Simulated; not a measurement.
# F2O2KAm, PBE: a self-consistent calculation at fixed positions

Program: an electronic-structure code (development build), plane waves with its own PAW datasets. The cell matches entry 4124620 of the Crystallography Open Database, at 1.028 times its volume per atom.

## Input

Lengths are in Å, energies in eV and positions fractional. Keys for the starting density, mixing and convergence are left out.

```yaml
crystal:
  lattice:
    - [1.324502, -4.046325, 0.0]
    - [0.0, 2.239938, -3.620738]
    - [5.518486, 4.046325, 0.0]
  atoms:
    - { symbol: F, position: [0.356, 0.644, 0.068] }
    - { symbol: F, position: [0.644, 0.356, 0.932] }
    - { symbol: O, position: [0.102, 0.898, 0.306] }
    - { symbol: O, position: [0.898, 0.102, 0.694] }
    - { symbol: K, position: [0.5, 0.5, 0.5] }
    - { symbol: Am, position: [0.0, 0.0, 0.0] }
kpoints:
  mp_grid: { grid: [5, 5, 3], shift: [0.0, 0.0, 0.5] }
magnetization:
  spin_polarized: false
scf:
  occupations: { method: fermi_dirac }
  lower_state_search: "off"
hamiltonian:
  pseudopotentials: { kind: paw }
  xc: pbe
basis:
  ecutwfc: 420
```

## Result

- Free energy: -19907.9547 eV per cell, -3317.9925 eV per atom (its zero depends on the PAW datasets)
- Energy extrapolated to zero smearing: -19907.7355 eV per cell
- Valence electrons: 52
- k-points at the start of the run: 24
- Spin: not polarised

Electrons near each atom are the smooth valence density's integral over a sphere (radii in Å: F 0.96, O 0.95, K 1.40, Am 1.40). The spheres may overlap, only waves up to 11 Å⁻¹ are summed, and the values aren't ionic charges.

| Atom | Electrons |
|---|---|
| F 1 | 6.70 |
| F 2 | 6.70 |
| O 3 | 5.61 |
| O 4 | 5.61 |
| K 5 | 7.86 |
| Am 6 | 14.70 |

Long-wave Fourier components of the smooth valence density, as the integral over the cell of the density times exp(-iG·r), in electrons:

| h k l | d, Å | Re | Im |
|---|---|---|---|
| 0 0 1 | 6.386 | 14.7 | 0.00 |
| 0 1 0 | 3.621 | 4.90 | 0.00 |
| 1 -1 -1 | 3.621 | 4.90 | 0.00 |
| 1 0 0 | 3.621 | 4.90 | 0.00 |
| 0 1 1 | 3.441 | 15.5 | 0.00 |
| 1 0 -1 | 3.441 | 15.5 | 0.00 |
| 1 -1 0 | 3.441 | 15.5 | 0.00 |
| 0 0 2 | 3.193 | 14.7 | 0.00 |
| 0 1 -1 | 2.922 | -3.77 | 0.00 |
| 1 -1 -2 | 2.922 | -3.77 | 0.00 |
| 1 0 1 | 2.922 | -3.77 | 0.00 |
| 0 1 2 | 2.657 | -3.38 | 0.00 |
| 1 -1 1 | 2.657 | -3.38 | 0.00 |
| 1 0 -2 | 2.657 | -3.38 | 0.00 |

This state isn't known to be the ground state.
